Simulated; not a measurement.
# Zn4C4N8, r2SCAN: a self-consistent calculation at fixed positions

Program: an electronic-structure code (development build), plane waves with its own PAW datasets. The cell is strained, with displaced atoms. It was generated, and needn't be a real material.

## Input

Lengths are in Å, energies in eV and positions fractional. Keys for the starting density, mixing and convergence are left out.

```yaml
crystal:
  lattice:
    - [-0.001249, 0.040916, 5.53032]
    - [4.459208, -4.253836, 2.730993]
    - [4.533806, 4.327185, -2.733017]
  atoms:
    - { symbol: Zn, position: [0.374527, 0.707035, 0.205102] }
    - { symbol: Zn, position: [0.925912, 0.207197, 0.297798] }
    - { symbol: Zn, position: [0.881612, 0.291118, 0.801443] }
    - { symbol: Zn, position: [0.837708, 0.793355, 0.708814] }
    - { symbol: C, position: [0.438586, 0.684728, 0.818933] }
    - { symbol: C, position: [0.87986, 0.816682, 0.320691] }
    - { symbol: C, position: [0.311747, 0.319072, 0.182892] }
    - { symbol: C, position: [0.367786, 0.182044, 0.677755] }
    - { symbol: "N", position: [0.248637, 0.74107, 0.886994] }
    - { symbol: "N", position: [0.009657, 0.88286, 0.259093] }
    - { symbol: "N", position: [0.096512, 0.264549, 0.127835] }
    - { symbol: "N", position: [0.650353, 0.113355, 0.73144] }
    - { symbol: "N", position: [0.512184, 0.382777, 0.236143] }
    - { symbol: "N", position: [0.734092, 0.764641, 0.383166] }
    - { symbol: "N", position: [0.644833, 0.628491, 0.756916] }
    - { symbol: "N", position: [0.108748, 0.243704, 0.612358] }
kpoints:
  mp_grid: { grid: [4, 3, 3], shift: [0.5, 0.5, 0.0] }
magnetization:
  spin_polarized: false
scf:
  occupations: { method: fermi_dirac }
  lower_state_search: "off"
hamiltonian:
  pseudopotentials: { kind: paw }
  xc: r2scan
basis:
  ecutwfc: 500
```

## Result

- Free energy: -17389.2918 eV per cell, -1086.8307 eV per atom (its zero depends on the PAW datasets)
- Energy extrapolated to zero smearing: -17389.2918 eV per cell
- Valence electrons: 104
- k-points at the start of the run: 18
- Spin: not polarised

Electrons near each atom are the smooth valence density's integral over a sphere (radii in Å: Zn 1.40, C 1.06, N 1.02). The spheres may overlap, only waves up to 11 Å⁻¹ are summed, and the values aren't ionic charges.

| Atom | Electrons |
|---|---|
| Zn 1 | 11.56 |
| Zn 2 | 11.73 |
| Zn 3 | 11.50 |
| Zn 4 | 11.68 |
| C 5 | 5.10 |
| C 6 | 5.37 |
| C 7 | 4.93 |
| C 8 | 4.89 |
| N 9 | 5.40 |
| N 10 | 5.45 |
| N 11 | 5.29 |
| N 12 | 5.17 |
| N 13 | 5.33 |
| N 14 | 5.39 |
| N 15 | 5.29 |
| N 16 | 5.38 |

Long-wave Fourier components of the smooth valence density, as the integral over the cell of the density times exp(-iG·r), in electrons:

| h k l | d, Å | Re | Im |
|---|---|---|---|
| 0 0 1 | 6.275 | -0.11 | -0.47 |
| 0 1 0 | 6.172 | 0.40 | 0.38 |
| 1 0 -1 | 4.712 | 10.7 | -11.0 |
| 1 1 0 | 4.709 | 10.8 | -11.2 |
| 1 0 0 | 4.687 | 12.1 | 10.6 |
| 1 1 -1 | 4.623 | 11.9 | 10.3 |
| 0 1 1 | 4.496 | -7.48 | 0.93 |
| 0 1 -1 | 4.310 | -6.04 | -0.02 |
| 1 1 1 | 3.258 | 9.50 | -18.6 |
| 1 0 -2 | 3.239 | 8.79 | -19.5 |
| 1 -1 -1 | 3.231 | -18.4 | 9.20 |
| 1 0 1 | 3.214 | -18.6 | -8.89 |
| 1 2 0 | 3.208 | -19.1 | 9.71 |
| 1 -1 0 | 3.187 | 9.51 | 19.6 |

This state isn't known to be the ground state.
